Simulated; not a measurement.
# Rh4Ca2, r2SCAN: a self-consistent calculation at fixed positions

Program: an electronic-structure code (development build), plane waves with its own PAW datasets. The cell is a known structure type with other elements put in, then strained and with its atoms displaced. It was generated, and needn't be a real material.

## Input

Lengths are in Å, energies in eV and positions fractional. Keys for the starting density, mixing and convergence are left out.

```yaml
crystal:
  lattice:
    - [-0.015624, 3.720043, 3.739969]
    - [3.711306, 0.004306, 3.720039]
    - [3.715123, 3.703931, 0.000488]
  atoms:
    - { symbol: Rh, position: [0.660113, 0.629215, 0.600094] }
    - { symbol: Rh, position: [0.132304, 0.618631, 0.620365] }
    - { symbol: Rh, position: [0.631387, 0.603747, 0.087874] }
    - { symbol: Rh, position: [0.614146, 0.102495, 0.628795] }
    - { symbol: Ca, position: [0.979545, 0.982967, 0.039686] }
    - { symbol: Ca, position: [0.228567, 0.275729, 0.237333] }
kpoints:
  mp_grid: { grid: [4, 4, 4], shift: [0.0, 0.5, 0.0] }
magnetization:
  spin_polarized: false
scf:
  occupations: { method: fermi_dirac }
  lower_state_search: "off"
hamiltonian:
  pseudopotentials: { kind: paw }
  xc: r2scan
basis:
  ecutwfc: 500
```

## Result

- Free energy: -29306.4415 eV per cell, -4884.4069 eV per atom (its zero depends on the PAW datasets)
- Energy extrapolated to zero smearing: -29306.3560 eV per cell
- Valence electrons: 88
- k-points at the start of the run: 32
- Spin: not polarised

Electrons near each atom are the smooth valence density's integral over a sphere (radii in Å: Rh 1.40, Ca 1.40). The spheres may overlap, only waves up to 11 Å⁻¹ are summed, and the values aren't ionic charges.

| Atom | Electrons |
|---|---|
| Rh 1 | 16.52 |
| Rh 2 | 16.43 |
| Rh 3 | 16.49 |
| Rh 4 | 16.46 |
| Ca 5 | 8.66 |
| Ca 6 | 8.62 |

Long-wave Fourier components of the smooth valence density, as the integral over the cell of the density times exp(-iG·r), in electrons:

| h k l | d, Å | Re | Im |
|---|---|---|---|
| 1 0 0 | 4.316 | -9.24 | 14.0 |
| 1 1 1 | 4.292 | -5.65 | -17.2 |
| 0 0 1 | 4.291 | -10.9 | 10.8 |
| 0 1 0 | 4.285 | -13.0 | 12.5 |
| 1 1 0 | 3.730 | -4.61 | 1.90 |
| 0 1 1 | 3.721 | -3.51 | -1.17 |
| 1 0 1 | 3.710 | -2.33 | -2.39 |
| 1 0 -1 | 2.641 | 9.11 | 2.80 |
| 2 1 1 | 2.637 | 9.47 | 9.73 |
| 1 -1 0 | 2.631 | 9.33 | -0.37 |
| 1 2 1 | 2.627 | 9.32 | 2.78 |
| 0 1 -1 | 2.623 | 9.32 | -1.68 |
| 1 1 2 | 2.623 | 10.8 | -4.29 |
| 2 1 0 | 2.255 | 18.4 | 12.5 |

This state isn't known to be the ground state.
